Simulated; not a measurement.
# CoS4Mo2, r2SCAN +U: a self-consistent calculation at fixed positions

Program: an electronic-structure code (development build), plane waves with its own PAW datasets. The cell is strained, with displaced atoms. It was generated, and needn't be a real material.

## Input

Lengths are in Å, energies in eV and positions fractional. Keys for the starting density, mixing and convergence are left out.

```yaml
crystal:
  lattice:
    - [-0.012386, 3.38542, -0.023396]
    - [3.760834, -1.74353, 5.298322]
    - [2.878724, 0.02608, -5.273481]
  atoms:
    - { symbol: Co, position: [0.990666, 0.96317, 0.008346] }
    - { symbol: S, position: [0.37529, 0.727693, 0.057029] }
    - { symbol: S, position: [0.581793, 0.279909, 0.962293] }
    - { symbol: S, position: [0.093734, 0.203288, 0.451234] }
    - { symbol: S, position: [0.908795, 0.799368, 0.563379] }
    - { symbol: Mo, position: [0.282201, 0.502091, 0.269666] }
    - { symbol: Mo, position: [0.722162, 0.450444, 0.678133] }
kpoints:
  mp_grid: { grid: [6, 3, 4], shift: [0.0, 0.5, 0.0] }
magnetization:
  spin_polarized: false
scf:
  occupations: { method: fermi_dirac }
  lower_state_search: "off"
hamiltonian:
  pseudopotentials: { kind: paw }
  xc: r2scan
  hubbard:
    projectors: all-electron-ortho-atomic
    sites:
      - { species: Co, l: d, u_eff: 3.67 }
      - { species: Mo, l: d, u_eff: 1.7 }
basis:
  ecutwfc: 500
```

## Result

- Free energy: -18686.3928 eV per cell, -2669.4847 eV per atom (its zero depends on the PAW datasets)
- Energy extrapolated to zero smearing: -18686.3264 eV per cell
- Valence electrons: 69
- k-points at the start of the run: 38
- Spin: not polarised

Electrons near each atom are the smooth valence density's integral over a sphere (radii in Å: Co 1.39, S 1.32, Mo 1.40). The spheres may overlap, only waves up to 11 Å⁻¹ are summed, and the values aren't ionic charges.

| Atom | Electrons |
|---|---|
| Co 1 | 16.47 |
| S 2 | 5.50 |
| S 3 | 5.58 |
| S 4 | 5.59 |
| S 5 | 5.33 |
| Mo 6 | 12.74 |
| Mo 7 | 12.69 |

Eigenvalues of the Hubbard occupation matrices (for one spin):

- Co 1 3d: 0.36 0.64 0.96 0.98 0.98
- Mo 6 4d: 0.38 0.42 0.50 0.63 0.66
- Mo 7 4d: 0.39 0.42 0.52 0.59 0.66

Long-wave Fourier components of the smooth valence density, as its integral over the cell times exp(-iG·r), in electrons:

| h k l | d, Å | Re | Im |
|---|---|---|---|
| 0 1 0 | 5.828 | -6.41 | 0.17 |
| 0 0 1 | 5.401 | 8.98 | -2.01 |
| 0 1 -1 | 5.279 | 13.8 | 4.08 |
| 0 1 1 | 3.305 | 17.0 | 4.78 |
| 1 -1 0 | 3.262 | 15.2 | -2.74 |
| 1 0 0 | 3.239 | 10.1 | 0.12 |
| 0 2 -1 | 3.221 | 12.8 | 6.62 |
| 0 1 -2 | 3.003 | 20.0 | 1.11 |
| 1 -1 1 | 2.960 | 23.1 | -2.80 |
| 1 0 -1 | 2.938 | 21.2 | -1.97 |
| 0 2 0 | 2.914 | 15.7 | 10.1 |
| 0 0 2 | 2.700 | 7.80 | -5.71 |
| 1 -1 -1 | 2.650 | -7.05 | 1.98 |
| 1 0 1 | 2.642 | -7.59 | -1.74 |

This state isn't known to be the ground state.
